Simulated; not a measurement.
# Be2Ir2, r2SCAN: a self-consistent calculation at fixed positions

Program: an electronic-structure code (development build), plane waves with its own PAW datasets. The cell is a known structure type with other elements put in, at an estimated volume. It was generated, and needn't be a real material.

## Input

Lengths are in Å, energies in eV and positions fractional. Keys for the starting density, mixing and convergence are left out.

```yaml
crystal:
  lattice:
    - [3.06511385, 0.0, 0.0]
    - [-1.53255743, 2.65447076, 0.0]
    - [0.0, 0.0, 4.97270222]
  atoms:
    - { symbol: Be, position: [0.33333, 0.66667, 0.0] }
    - { symbol: Be, position: [0.66666, 0.33333, 0.5] }
    - { symbol: Ir, position: [0.33333, 0.66667, 0.3782] }
    - { symbol: Ir, position: [0.66666, 0.33333, 0.8782] }
kpoints:
  mp_grid: { grid: [7, 7, 4], shift: [0.0, 0.0, 0.5] }
magnetization:
  spin_polarized: false
scf:
  occupations: { method: fermi_dirac, width: 0.0232 }
  lower_state_search: "off"
hamiltonian:
  pseudopotentials: { kind: paw }
  xc: r2scan
basis:
  ecutwfc: 500
```

## Result

- Free energy: -24076.3325 eV per cell, -6019.0831 eV per atom (its zero depends on the PAW datasets)
- Energy extrapolated to zero smearing: -24076.3312 eV per cell
- Valence electrons: 38
- k-points at the start of the run: 16
- Spin: not polarised

Electrons near each atom are the smooth valence density's integral over a sphere (radii in Å: Be 1.31, Ir 1.40). The spheres may overlap, only waves up to 11 Å⁻¹ are summed, and the values aren't ionic charges.

| Atom | Electrons |
|---|---|
| Be 1 | 5.96 |
| Be 2 | 5.96 |
| Ir 3 | 16.78 |
| Ir 4 | 16.78 |

Long-wave Fourier components of the smooth valence density, as its integral over the cell times exp(-iG·r), in electrons:

| h k l | d, Å | Re | Im |
|---|---|---|---|
| 0 1 0 | 2.655 | -9.35 | 0.00 |
| 1 0 0 | 2.655 | -9.35 | 0.00 |
| 1 -1 0 | 2.655 | -9.35 | 0.00 |
| 0 0 2 | 2.486 | 1.60 | 16.2 |
| 0 1 1 | 2.342 | 8.96 | -8.70 |
| 0 1 -1 | 2.342 | -8.96 | -8.70 |
| 1 -1 1 | 2.342 | 8.96 | -8.70 |
| 1 -1 -1 | 2.342 | -8.96 | -8.70 |
| 1 0 1 | 2.342 | -8.96 | 8.70 |
| 1 0 -1 | 2.342 | 8.96 | 8.70 |
| 0 1 2 | 1.815 | -0.22 | -4.78 |
| 0 1 -2 | 1.815 | -0.22 | 4.78 |
| 1 -1 2 | 1.815 | -0.22 | -4.78 |
| 1 -1 -2 | 1.815 | -0.22 | 4.78 |

This state isn't known to be the ground state.
